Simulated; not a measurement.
# F6KBi, PBE: a self-consistent calculation at fixed positions

Program: an electronic-structure code (development build), plane waves with its own PAW datasets. The cell is a known structure type with other elements put in, then strained and with its atoms displaced. It was generated, and needn't be a real material.

## Input

Lengths are in Å, energies in eV and positions fractional. Keys for the starting density, mixing and convergence are left out.

```yaml
crystal:
  lattice:
    - [0.092703, 4.393607, 4.445581]
    - [4.439436, 0.040241, 4.498043]
    - [4.404202, 4.410834, 0.075476]
  atoms:
    - { symbol: F, position: [0.738475, 0.241382, 0.257239] }
    - { symbol: F, position: [0.247017, 0.788801, 0.21807] }
    - { symbol: F, position: [0.244174, 0.72102, 0.770057] }
    - { symbol: F, position: [0.749958, 0.251084, 0.752998] }
    - { symbol: F, position: [0.248357, 0.27066, 0.731283] }
    - { symbol: F, position: [0.7378, 0.76443, 0.246368] }
    - { symbol: K, position: [0.520798, 0.508485, 0.485774] }
    - { symbol: Bi, position: [0.989493, 0.005893, 0.001032] }
kpoints:
  mp_grid: { grid: [4, 4, 4], shift: [0.5, 0.5, 0.5] }
magnetization:
  spin_polarized: false
scf:
  occupations: { method: fermi_dirac }
  lower_state_search: "off"
hamiltonian:
  pseudopotentials: { kind: paw }
  xc: pbe
basis:
  ecutwfc: 420
```

## Result

- Free energy: -18782.7068 eV per cell, -2347.8384 eV per atom (its zero depends on the PAW datasets)
- Energy extrapolated to zero smearing: -18782.7055 eV per cell
- Valence electrons: 66
- k-points at the start of the run: 32
- Spin: not polarised

Electrons near each atom are the smooth valence density's integral over a sphere (radii in Å: F 0.96, K 1.40, Bi 1.40). The spheres may overlap, only waves up to 11 Å⁻¹ are summed, and the values aren't ionic charges.

| Atom | Electrons |
|---|---|
| F 1 | 6.63 |
| F 2 | 6.63 |
| F 3 | 6.60 |
| F 4 | 6.63 |
| F 5 | 6.58 |
| F 6 | 6.64 |
| K 7 | 8.25 |
| Bi 8 | 12.56 |

Long-wave Fourier components of the smooth valence density, as its integral over the cell times exp(-iG·r), in electrons:

| h k l | d, Å | Re | Im |
|---|---|---|---|
| 1 1 1 | 5.157 | 4.01 | 0.90 |
| 0 1 0 | 5.094 | 4.55 | -0.31 |
| 0 0 1 | 5.041 | 5.44 | -0.62 |
| 1 0 0 | 5.014 | 3.55 | 1.57 |
| 1 1 0 | 4.433 | 29.1 | 0.66 |
| 1 0 1 | 4.382 | 29.5 | 0.13 |
| 0 1 1 | 4.374 | 29.3 | -1.55 |
| 1 2 1 | 3.159 | 2.19 | -3.66 |
| 2 1 1 | 3.124 | 1.83 | 0.74 |
| 1 1 2 | 3.116 | 2.15 | 0.19 |
| 0 1 -1 | 3.108 | 2.50 | 5.55 |
| 1 -1 0 | 3.076 | 2.07 | 1.33 |
| 1 0 -1 | 3.069 | 1.90 | -2.72 |
| 2 2 1 | 2.695 | 1.52 | 1.59 |

This state isn't known to be the ground state.
